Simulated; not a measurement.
# Er4Rh8, r2SCAN: a self-consistent calculation at fixed positions

Program: an electronic-structure code (development build), plane waves with its own PAW datasets. The cell matches entry 1524404 of the Crystallography Open Database, at 1.019 times its volume per atom.

## Input

Lengths are in Å, energies in eV and positions fractional. Keys for the starting density, mixing and convergence are left out.

```yaml
crystal:
  lattice:
    - [3.75563817, 7.51127634, 3.75563817]
    - [3.75563817, 0.0, 3.75563817]
    - [-3.75563817, 0.0, 3.75563817]
  atoms:
    - { symbol: Er, position: [0.0, 0.0, 0.0], spin: 3.0 }
    - { symbol: Er, position: [0.5, 0.0, 0.5], spin: 3.0 }
    - { symbol: Er, position: [0.25, 0.25, 0.0], spin: 3.0 }
    - { symbol: Er, position: [0.75, 0.25, 0.5], spin: 3.0 }
    - { symbol: Rh, position: [0.125, 0.625, 0.5], spin: 1.0 }
    - { symbol: Rh, position: [0.625, 0.625, 0.0], spin: 1.0 }
    - { symbol: Rh, position: [0.375, 0.625, 0.75], spin: 1.0 }
    - { symbol: Rh, position: [0.875, 0.625, 0.25], spin: 1.0 }
    - { symbol: Rh, position: [0.375, 0.625, 0.25], spin: 1.0 }
    - { symbol: Rh, position: [0.875, 0.625, 0.75], spin: 1.0 }
    - { symbol: Rh, position: [0.125, 0.125, 0.5], spin: 1.0 }
    - { symbol: Rh, position: [0.625, 0.125, 0.0], spin: 1.0 }
kpoints:
  mp_grid: { grid: [3, 4, 4], shift: [0.0, 0.0, 0.5] }
magnetization:
  spin_polarized: true
scf:
  occupations: { method: fermi_dirac }
hamiltonian:
  pseudopotentials: { kind: paw }
  xc: r2scan
basis:
  ecutwfc: 500
```

## Result

- Free energy: -99730.1752 eV per cell, -8310.8479 eV per atom (its zero depends on the PAW datasets)
- Energy extrapolated to zero smearing: -99730.0202 eV per cell
- Valence electrons: 224
- k-points at the start of the run: 24 (the crystal's symmetry wasn't imposed)
- Spin: collinear

Electrons near each atom are the smooth valence density's integral over a sphere (radii in Å: Er 1.40, Rh 1.40). The spheres may overlap, only waves up to 11 Å⁻¹ are summed, and the values aren't ionic charges. The spin moments are the program's own, from other spheres that don't overlap.

| Atom | Electrons | Spin moment, μB |
|---|---|---|
| Er 1 | 19.89 | 2.95 |
| Er 2 | 19.89 | 2.95 |
| Er 3 | 19.89 | 2.95 |
| Er 4 | 19.89 | 2.95 |
| Rh 5 | 16.42 | -0.02 |
| Rh 6 | 16.42 | -0.02 |
| Rh 7 | 16.42 | -0.02 |
| Rh 8 | 16.42 | -0.02 |
| Rh 9 | 16.42 | -0.02 |
| Rh 10 | 16.42 | -0.02 |
| Rh 11 | 16.42 | -0.02 |
| Rh 12 | 16.42 | -0.02 |

Long-wave Fourier components of the smooth valence density, as its integral over the cell times exp(-iG·r), in electrons:

| h k l | d, Å | Re | Im |
|---|---|---|---|
| 0 1 0 | 4.337 | -3.38 | 3.38 |
| 1 0 1 | 4.337 | -3.39 | 3.39 |
| 1 0 -1 | 4.337 | -3.39 | 3.39 |
| 2 1 0 | 4.337 | -3.37 | -3.37 |
| 0 0 2 | 2.656 | 52.4 | 0.00 |
| 1 -1 1 | 2.656 | 52.4 | 0.00 |
| 1 -1 -1 | 2.656 | 52.4 | 0.00 |
| 2 2 0 | 2.656 | 52.4 | 0.00 |
| 3 1 1 | 2.656 | 52.4 | 0.00 |
| 3 1 -1 | 2.656 | 52.4 | 0.00 |
| 3 2 -1 | 2.265 | 45.6 | -45.6 |
| 3 2 1 | 2.265 | 45.6 | -45.6 |
| 4 1 0 | 2.265 | 45.6 | -45.6 |
| 0 1 2 | 2.265 | 45.6 | -45.6 |

This state isn't known to be the ground state. An open f shell has many self-consistent states, and a run often ends in a higher one.
